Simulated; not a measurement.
# Ce2, r2SCAN: a self-consistent calculation at fixed positions

Program: an electronic-structure code (development build), plane waves with its own PAW datasets. The cell is strained, with displaced atoms. It was generated, and needn't be a real material.

## Input

Lengths are in Å, energies in eV and positions fractional. Keys for the starting density, mixing and convergence are left out.

```yaml
crystal:
  lattice:
    - [1.51573862, 3.04667884, -0.0136196]
    - [1.53568477, -3.05695242, -0.04740108]
    - [0.10346299, -0.02950185, -5.34384405]
  atoms:
    - { symbol: Ce, position: [0.15187241, 0.91616181, 0.74846544] }
    - { symbol: Ce, position: [0.89804312, 0.13447777, 0.24141241] }
kpoints:
  mp_grid: { grid: [7, 7, 4], shift: [0.5, 0.0, 0.0] }
magnetization:
  spin_polarized: false
scf:
  occupations: { method: fermi_dirac, width: 0.0332 }
  lower_state_search: "off"
hamiltonian:
  pseudopotentials: { kind: paw }
  xc: r2scan
basis:
  ecutwfc: 500
```

## Result

- Free energy: -13179.2248 eV per cell, -6589.6124 eV per atom (its zero depends on the PAW datasets)
- Energy extrapolated to zero smearing: -13179.2153 eV per cell
- Valence electrons: 24
- k-points at the start of the run: 99
- Spin: not polarised

Electrons near each atom are the smooth valence density's integral over a sphere (radii in Å: Ce 1.40). The spheres may overlap, only waves up to 11 Å⁻¹ are summed, and the values aren't ionic charges.

| Atom | Electrons |
|---|---|
| Ce 1 | 9.69 |
| Ce 2 | 9.69 |

Long-wave Fourier components of the smooth valence density, as its integral over the cell times exp(-iG·r), in electrons:

| h k l | d, Å | Re | Im |
|---|---|---|---|
| 0 0 1 | 5.340 | 0.39 | 0.01 |
| 1 -1 0 | 3.052 | 0.85 | 0.00 |
| 0 1 0 | 2.735 | 5.81 | -0.93 |
| 1 0 0 | 2.721 | 5.18 | -0.82 |
| 0 0 2 | 2.670 | -7.09 | -0.45 |
| 1 -1 -1 | 2.662 | -7.02 | 0.21 |
| 1 -1 1 | 2.637 | 6.90 | 0.23 |
| 0 1 1 | 2.475 | -3.61 | 0.46 |
| 1 0 1 | 2.455 | 4.20 | -0.53 |
| 0 1 -1 | 2.396 | 3.48 | -0.67 |
| 1 0 -1 | 2.396 | -3.74 | 0.71 |
| 1 -1 -2 | 2.020 | -0.38 | 0.02 |
| 1 -1 2 | 1.999 | -0.11 | -0.01 |
| 0 1 2 | 1.950 | -2.03 | 0.20 |

This state isn't known to be the ground state.
